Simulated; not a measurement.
# Cl6CdPd, r2SCAN: a self-consistent calculation at fixed positions

Program: an electronic-structure code (development build), plane waves with its own PAW datasets. The cell is a known structure type with other elements put in, then strained and with its atoms displaced. It was generated, and needn't be a real material.

## Input

Lengths are in Å, energies in eV and positions fractional. Keys for the starting density, mixing and convergence are left out.

```yaml
crystal:
  lattice:
    - [6.565194, 0.015168, -0.001188]
    - [-3.269461, 5.480079, -0.031541]
    - [-3.279339, 1.786601, 6.06293]
  atoms:
    - { symbol: Cl, position: [0.300513, 0.146411, 0.738212] }
    - { symbol: Cl, position: [0.955471, 0.418971, 0.778521] }
    - { symbol: Cl, position: [0.581971, 0.748958, 0.726532] }
    - { symbol: Cl, position: [0.756866, 0.953097, 0.26074] }
    - { symbol: Cl, position: [0.059102, 0.57484, 0.23508] }
    - { symbol: Cl, position: [0.352344, 0.25824, 0.193368] }
    - { symbol: Cd, position: [0.491903, 0.489748, 0.489891] }
    - { symbol: Pd, position: [0.952368, 0.978105, 0.976973] }
kpoints:
  mp_grid: { grid: [4, 4, 3], shift: [0.5, 0.0, 0.5] }
magnetization:
  spin_polarized: false
scf:
  occupations: { method: cold, width: 0.2366 }
  lower_state_search: "off"
hamiltonian:
  pseudopotentials: { kind: paw }
  xc: r2scan
basis:
  ecutwfc: 500
```

## Result

- Free energy: -21758.6400 eV per cell, -2719.8300 eV per atom (its zero depends on the PAW datasets)
- Energy extrapolated to zero smearing: -21758.6889 eV per cell
- Valence electrons: 80
- k-points at the start of the run: 24
- Spin: not polarised

Electrons near each atom are the smooth valence density's integral over a sphere (radii in Å: Cl 1.28, Cd 1.40, Pd 1.40). The spheres may overlap, only waves up to 11 Å⁻¹ are summed, and the values aren't ionic charges.

| Atom | Electrons |
|---|---|
| Cl 1 | 6.17 |
| Cl 2 | 6.05 |
| Cl 3 | 6.14 |
| Cl 4 | 6.02 |
| Cl 5 | 6.06 |
| Cl 6 | 6.10 |
| Cd 7 | 18.62 |
| Pd 8 | 16.77 |

Long-wave Fourier components of the smooth valence density, as its integral over the cell times exp(-iG·r), in electrons:

| h k l | d, Å | Re | Im |
|---|---|---|---|
| 0 0 1 | 6.073 | -0.06 | 1.39 |
| 1 0 0 | 5.383 | -1.73 | 1.61 |
| 1 -1 -1 | 5.364 | -2.87 | 0.00 |
| 0 1 0 | 5.271 | -3.45 | -2.07 |
| 1 0 -1 | 4.812 | 31.7 | 3.76 |
| 1 -1 0 | 4.797 | 32.4 | 5.07 |
| 0 1 1 | 4.676 | 28.8 | 2.05 |
| 1 0 1 | 3.534 | 27.1 | 3.08 |
| 1 -1 -2 | 3.529 | 28.6 | -2.68 |
| 0 1 -1 | 3.525 | 25.3 | -0.98 |
| 2 -1 -1 | 3.283 | 20.0 | 3.49 |
| 1 1 0 | 3.202 | 10.3 | 8.35 |
| 1 -2 -1 | 3.189 | 13.7 | -4.88 |
| 1 0 -2 | 3.070 | 0.19 | -1.26 |

This state isn't known to be the ground state.
